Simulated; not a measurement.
# Fe2Cl2O2, PBE +U: a self-consistent calculation at fixed positions

Program: an electronic-structure code (development build), plane waves with its own PAW datasets. The cell is a crystal's, with a point defect. It was generated, and needn't be a real material. It carries a charge of +1 e.

## Input

Lengths are in Å, energies in eV and positions fractional. Keys for the starting density, mixing and convergence are left out.

```yaml
crystal:
  lattice:
    - [3.775479, -0.014495, -0.000854]
    - [-0.030729, 7.981501, -0.007443]
    - [-0.000752, -0.003089, 3.336588]
  atoms:
    - { symbol: Fe, position: [0.977215, 0.090933, 0.493592], spin: 4.0 }
    - { symbol: Cl, position: [0.488618, 0.901578, 0.996247], spin: 0.0 }
    - { symbol: O, position: [0.992137, 0.918534, 0.005422], spin: 0.0 }
    - { symbol: O, position: [0.534019, 0.065521, 0.477288], spin: 0.0 }
    - { symbol: Cl, position: [0.013029, 0.309092, 0.022817], spin: 0.0 }
    - { symbol: Fe, position: [0.503394, 0.693896, 0.504514], spin: -4.0 }
kpoints:
  mp_grid: { grid: [5, 3, 5], shift: [0.5, 0.5, 0.0] }
magnetization:
  spin_polarized: true
scf:
  occupations: { method: fermi_dirac }
hamiltonian:
  pseudopotentials: { kind: paw }
  xc: pbe
  hubbard:
    projectors: all-electron-ortho-atomic
    sites:
      - { species: Fe, l: d, u_eff: 3.22 }
      - { species: O, l: p, u_eff: 2.94 }
total_charge: 1
basis:
  ecutwfc: 420
```

## Result

- Free energy: -12249.2319 eV per cell, -2041.5387 eV per atom (its zero depends on the PAW datasets)
- Energy extrapolated to zero smearing: -12249.2117 eV per cell
- Valence electrons: 57
- k-points at the start of the run: 38
- Spin: collinear
- Total spin moment of the cell: about 0.6 μB

Electrons near each atom are the smooth valence density's integral over a sphere (radii in Å: Fe 1.40, Cl 1.28, O 0.95). The spheres may overlap, only waves up to 11 Å⁻¹ are summed, and the values aren't ionic charges. The spin moments are the program's own, from other spheres that don't overlap.

| Atom | Electrons | Spin moment, μB |
|---|---|---|
| Fe 1 | 15.95 | 3.31 |
| Cl 2 | 6.53 | -0.07 |
| O 3 | 5.65 | 0.05 |
| O 4 | 5.74 | 0.19 |
| Cl 5 | 6.12 | 0.14 |
| Fe 6 | 14.77 | -3.39 |

Long-wave Fourier components of the smooth valence density, as the integral over the cell of the density times exp(-iG·r), in electrons:

| h k l | d, Å | Re | Im |
|---|---|---|---|
| 0 1 0 | 7.981 | 20.6 | 4.02 |
| 0 2 0 | 3.991 | -0.64 | -11.5 |
| 1 0 0 | 3.775 | -0.09 | 2.71 |
| 1 -1 0 | 3.423 | 8.30 | 21.9 |
| 1 1 0 | 3.403 | 10.0 | -17.1 |
| 0 0 1 | 3.337 | -15.8 | -1.45 |
| 0 1 -1 | 3.080 | -3.10 | -0.90 |
| 0 1 1 | 3.076 | -5.65 | -2.88 |
| 1 -2 0 | 2.753 | 6.56 | -1.77 |
| 1 2 0 | 2.732 | 11.3 | 4.43 |
| 0 3 0 | 2.660 | 10.8 | -11.7 |
| 0 2 -1 | 2.562 | 2.05 | 26.7 |
| 0 2 1 | 2.557 | 1.57 | 25.7 |
| 1 0 -1 | 2.501 | 7.82 | -1.95 |

This state isn't known to be the ground state.
